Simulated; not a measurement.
# K2PtCl3, r2SCAN: a self-consistent calculation at fixed positions

Program: an electronic-structure code (development build), plane waves with its own PAW datasets. The cell is a crystal's, with a point defect. It was generated, and needn't be a real material.

## Input

Lengths are in Å, energies in eV and positions fractional. Keys for the starting density, mixing and convergence are left out.

```yaml
crystal:
  lattice:
    - [7.260466, 0.057956, 0.256428]
    - [0.057956, 6.847537, 0.002755]
    - [0.151509, 0.001628, 4.240309]
  atoms:
    - { symbol: K, position: [0.008264, 0.491289, 0.488066] }
    - { symbol: K, position: [0.51238, 0.988508, 0.492423] }
    - { symbol: Pt, position: [0.991671, 0.999864, 0.002534] }
    - { symbol: Cl, position: [0.238227, 0.24349, 0.997939] }
    - { symbol: Cl, position: [0.767587, 0.238614, 0.994479] }
    - { symbol: Cl, position: [0.242724, 0.768283, 0.994005] }
kpoints:
  mp_grid: { grid: [3, 3, 4], shift: [0.0, 0.5, 0.5] }
magnetization:
  spin_polarized: false
scf:
  occupations: { method: fermi_dirac, width: 0.0695 }
  lower_state_search: "off"
hamiltonian:
  pseudopotentials: { kind: paw }
  xc: r2scan
basis:
  ecutwfc: 500
```

## Result

- Free energy: -18879.7519 eV per cell, -3146.6253 eV per atom (its zero depends on the PAW datasets)
- Energy extrapolated to zero smearing: -18879.7171 eV per cell
- Valence electrons: 57
- k-points at the start of the run: 18
- Spin: not polarised

Electrons near each atom are the smooth valence density's integral over a sphere (radii in Å: K 1.40, Pt 1.40, Cl 1.28). The spheres may overlap, only waves up to 11 Å⁻¹ are summed, and the values aren't ionic charges.

| Atom | Electrons |
|---|---|
| K 1 | 7.81 |
| K 2 | 7.79 |
| Pt 3 | 16.89 |
| Cl 4 | 6.22 |
| Cl 5 | 6.30 |
| Cl 6 | 6.25 |

Long-wave Fourier components of the smooth valence density, as its integral over the cell times exp(-iG·r), in electrons:

| h k l | d, Å | Re | Im |
|---|---|---|---|
| 1 0 0 | 7.246 | 17.9 | -5.38 |
| 0 1 0 | 6.847 | 17.7 | -6.18 |
| 1 1 0 | 5.018 | 6.64 | -0.29 |
| 1 -1 0 | 4.936 | -4.28 | 2.83 |
| 0 0 1 | 4.232 | 15.9 | -0.59 |
| 1 0 1 | 3.773 | 13.9 | -4.40 |
| 2 0 0 | 3.623 | 11.1 | -0.17 |
| 0 1 -1 | 3.600 | 13.3 | -4.44 |
| 0 1 1 | 3.600 | 13.4 | -4.47 |
| 1 0 -1 | 3.547 | 13.1 | -3.47 |
| 0 2 0 | 3.423 | 11.0 | 1.55 |
| 1 1 1 | 3.316 | 26.6 | 0.47 |
| 1 -1 1 | 3.293 | 18.7 | -0.33 |
| 2 1 0 | 3.224 | 11.2 | 4.93 |

This state isn't known to be the ground state.
